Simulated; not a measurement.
# Li2BiBe, HSE06: a self-consistent calculation at fixed positions

Program: an electronic-structure code (development build), plane waves with its own PAW datasets. The cell is a known structure type with other elements put in, then strained and with its atoms displaced. It was generated, and needn't be a real material.

## Input

Lengths are in Å, energies in eV and positions fractional. Keys for the starting density, mixing and convergence are left out.

```yaml
crystal:
  lattice:
    - [0.042149, 3.122579, 3.273081]
    - [3.10979, -0.025724, 3.340954]
    - [3.093697, 3.174359, -0.00963]
  atoms:
    - { symbol: Li, position: [0.2392, 0.293745, 0.226867] }
    - { symbol: Bi, position: [0.998169, 0.012863, 0.953146] }
    - { symbol: Be, position: [0.733063, 0.771479, 0.730019] }
    - { symbol: Li, position: [0.529599, 0.473739, 0.496004] }
kpoints:
  mp_grid: { grid: [3, 3, 3], shift: [0, 0, 0] }
magnetization:
  spin_polarized: false
scf:
  occupations: { method: fermi_dirac, width: 0.0137 }
hamiltonian:
  pseudopotentials: { kind: paw }
  xc: hse06
basis:
  ecutwfc: 420
```

## Result

The hybrid ran on the mesh above. Its free energy and density were then corrected to a 5×5×5 mesh, by adding the change that a PBE run showed between the two meshes.

- Free energy: -12902.3762 eV per cell, -3225.5941 eV per atom (its zero depends on the PAW datasets)
- Valence electrons: 23
- k-points at the start of the run: 14
- Spin: not polarised

Electrons near each atom are the smooth valence density's integral over a sphere (radii in Å: Li 1.40, Bi 1.40, Be 1.31). The spheres may overlap, only waves up to 11 Å⁻¹ are summed, and the values aren't ionic charges.

| Atom | Electrons |
|---|---|
| Li 1 | 2.88 |
| Bi 2 | 13.02 |
| Be 3 | 1.55 |
| Li 4 | 2.75 |

Long-wave Fourier components of the smooth valence density, as its integral over the cell times exp(-iG·r), in electrons:

| h k l | d, Å | Re | Im |
|---|---|---|---|
| 0 1 0 | 3.712 | 7.11 | -2.27 |
| 0 0 1 | 3.689 | 7.30 | 1.52 |
| 1 1 1 | 3.676 | 7.50 | 3.37 |
| 1 0 0 | 3.611 | 7.51 | -0.73 |
| 1 1 0 | 3.311 | 8.05 | -0.23 |
| 1 0 1 | 3.161 | 7.40 | 1.67 |
| 0 1 1 | 3.080 | 7.50 | 2.33 |
| 0 1 -1 | 2.314 | 8.44 | -2.53 |
| 1 2 1 | 2.276 | 8.48 | 0.50 |
| 2 1 1 | 2.259 | 8.49 | 1.01 |
| 1 0 -1 | 2.235 | 8.17 | -1.90 |
| 1 1 2 | 2.216 | 7.65 | 2.73 |
| 1 -1 0 | 2.196 | 8.02 | 0.47 |
| 1 2 0 | 1.996 | 3.52 | 0.44 |

This state isn't known to be the ground state.
